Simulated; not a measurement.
# IrBaO3, a composed functional: a self-consistent calculation at fixed positions

Program: an electronic-structure code (development build), plane waves with its own PAW datasets. The cell is strained, with displaced atoms. It was generated, and needn't be a real material.

## Input

Lengths are in Å, energies in eV and positions fractional. Keys for the starting density, mixing and convergence are left out.

```yaml
crystal:
  lattice:
    - [4.193448, -0.000182, -0.000378]
    - [-0.000182, 4.193423, -0.000558]
    - [-0.000378, -0.000558, 4.193029]
  atoms:
    - { symbol: Ir, position: [0.976537, 0.013406, 0.025575] }
    - { symbol: Ba, position: [0.485512, 0.471805, 0.477712] }
    - { symbol: O, position: [0.415604, 0.985065, 0.07601] }
    - { symbol: O, position: [0.9797, 0.475442, 0.027525] }
    - { symbol: O, position: [0.997923, 0.989392, 0.485472] }
kpoints:
  mp_grid: { grid: [4, 4, 4], shift: [0.0, 0.0, 0.0] }
magnetization:
  spin_polarized: false
scf:
  occupations: { method: fermi_dirac }
  lower_state_search: "off"
hamiltonian:
  pseudopotentials: { kind: paw }
  xc: { exchange: { slater: 0.81, rpw86: 0.19 }, correlation: lda }
basis:
  ecutwfc: 420
```

## Result

- Free energy: -19261.1561 eV per cell, -3852.2312 eV per atom (its zero depends on the PAW datasets)
- Energy extrapolated to zero smearing: -19261.0774 eV per cell
- Valence electrons: 45
- k-points at the start of the run: 36
- Spin: not polarised

Electrons near each atom are the smooth valence density's integral over a sphere (radii in Å: Ir 1.40, Ba 1.40, O 0.95). The spheres may overlap, only waves up to 11 Å⁻¹ are summed, and the values aren't ionic charges.

| Atom | Electrons |
|---|---|
| Ir 1 | 16.28 |
| Ba 2 | 7.37 |
| O 3 | 5.69 |
| O 4 | 5.63 |
| O 5 | 5.63 |

Long-wave Fourier components of the smooth valence density, as the integral over the cell of the density times exp(-iG·r), in electrons:

| h k l | d, Å | Re | Im |
|---|---|---|---|
| 1 0 0 | 4.193 | 12.7 | -0.56 |
| 0 1 0 | 4.193 | 12.3 | -1.98 |
| 0 0 1 | 4.193 | 11.4 | -6.54 |
| 0 1 -1 | 2.966 | 8.06 | 1.93 |
| 1 -1 0 | 2.965 | 8.68 | -0.05 |
| 1 0 -1 | 2.965 | 9.97 | 0.65 |
| 1 1 0 | 2.965 | 9.38 | -1.99 |
| 1 0 1 | 2.965 | 8.49 | -0.22 |
| 0 1 1 | 2.965 | 7.81 | -3.57 |
| 1 1 -1 | 2.421 | -3.37 | -3.54 |
| 1 -1 1 | 2.421 | -5.54 | 1.23 |
| 1 -1 -1 | 2.421 | -4.63 | 0.44 |
| 1 1 1 | 2.421 | -5.40 | -3.19 |
| 2 0 0 | 2.097 | 14.8 | 5.73 |

This state isn't known to be the ground state.
